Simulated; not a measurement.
# Ga4CaBaO8, r2SCAN: a self-consistent calculation at fixed positions

Program: an electronic-structure code (development build), plane waves with its own PAW datasets. The cell is disordered. It was generated, and needn't be a real material.

## Input

Lengths are in Å, energies in eV and positions fractional. Keys for the starting density, mixing and convergence are left out.

```yaml
crystal:
  lattice:
    - [4.792398, 0.269693, 0.127596]
    - [-0.962434, 7.234294, 0.916074]
    - [-0.515998, 0.201799, 6.283419]
  atoms:
    - { symbol: Ga, position: [0.854481, 0.887753, 0.956516] }
    - { symbol: Ga, position: [0.769604, 0.393164, 0.219748] }
    - { symbol: Ga, position: [0.19746, 0.201297, 0.485186] }
    - { symbol: Ga, position: [0.12649, 0.188142, 0.066848] }
    - { symbol: Ca, position: [0.987834, 0.546266, 0.780878] }
    - { symbol: Ba, position: [0.359519, 0.717191, 0.288657] }
    - { symbol: O, position: [0.534521, 0.965514, 0.592436] }
    - { symbol: O, position: [0.469193, 0.387074, 0.909008] }
    - { symbol: O, position: [0.526418, 0.399629, 0.611568] }
    - { symbol: O, position: [0.731927, 0.199209, 0.538427] }
    - { symbol: O, position: [0.709104, 0.217385, 0.832492] }
    - { symbol: O, position: [0.132509, 0.909738, 0.671296] }
    - { symbol: O, position: [0.427646, 0.781797, 0.825915] }
    - { symbol: O, position: [0.751122, 0.028609, 0.345442] }
kpoints:
  mp_grid: { grid: [4, 3, 3], shift: [0.5, 0.0, 0.5] }
magnetization:
  spin_polarized: false
scf:
  occupations: { method: fermi_dirac }
  lower_state_search: "off"
hamiltonian:
  pseudopotentials: { kind: paw }
  xc: r2scan
basis:
  ecutwfc: 500
```

## Result

- Free energy: -27474.3560 eV per cell, -1962.4540 eV per atom (its zero depends on the PAW datasets)
- Energy extrapolated to zero smearing: -27474.2481 eV per cell
- Valence electrons: 120
- k-points at the start of the run: 18
- Spin: not polarised

Electrons near each atom are the smooth valence density's integral over a sphere (radii in Å: Ga 1.40, Ca 1.40, Ba 1.40, O 0.95). The spheres may overlap, only waves up to 11 Å⁻¹ are summed, and the values aren't ionic charges.

| Atom | Electrons |
|---|---|
| Ga 1 | 11.76 |
| Ga 2 | 11.79 |
| Ga 3 | 11.70 |
| Ga 4 | 11.85 |
| Ca 5 | 8.34 |
| Ba 6 | 7.34 |
| O 7 | 5.35 |
| O 8 | 5.43 |
| O 9 | 5.44 |
| O 10 | 5.38 |
| O 11 | 5.37 |
| O 12 | 5.43 |
| O 13 | 5.42 |
| O 14 | 5.40 |

Long-wave Fourier components of the smooth valence density, as the integral over the cell of the density times exp(-iG·r), in electrons:

| h k l | d, Å | Re | Im |
|---|---|---|---|
| 0 1 0 | 7.238 | 9.18 | -21.1 |
| 0 0 1 | 6.215 | 2.30 | 8.02 |
| 0 1 1 | 5.148 | -13.4 | 10.8 |
| 1 0 0 | 4.785 | 3.90 | 7.67 |
| 0 1 -1 | 4.376 | 4.75 | 5.36 |
| 1 -1 0 | 4.115 | 3.51 | 1.54 |
| 1 1 0 | 3.879 | 9.22 | -5.68 |
| 1 0 -1 | 3.871 | 8.44 | 11.0 |
| 1 0 1 | 3.716 | 14.4 | 2.50 |
| 1 -1 -1 | 3.655 | 4.33 | 4.41 |
| 0 2 0 | 3.619 | -9.53 | 12.9 |
| 0 2 1 | 3.376 | -8.52 | 13.7 |
| 1 1 1 | 3.372 | -13.0 | 1.33 |
| 1 -1 1 | 3.244 | 17.0 | -0.95 |

This state isn't known to be the ground state.
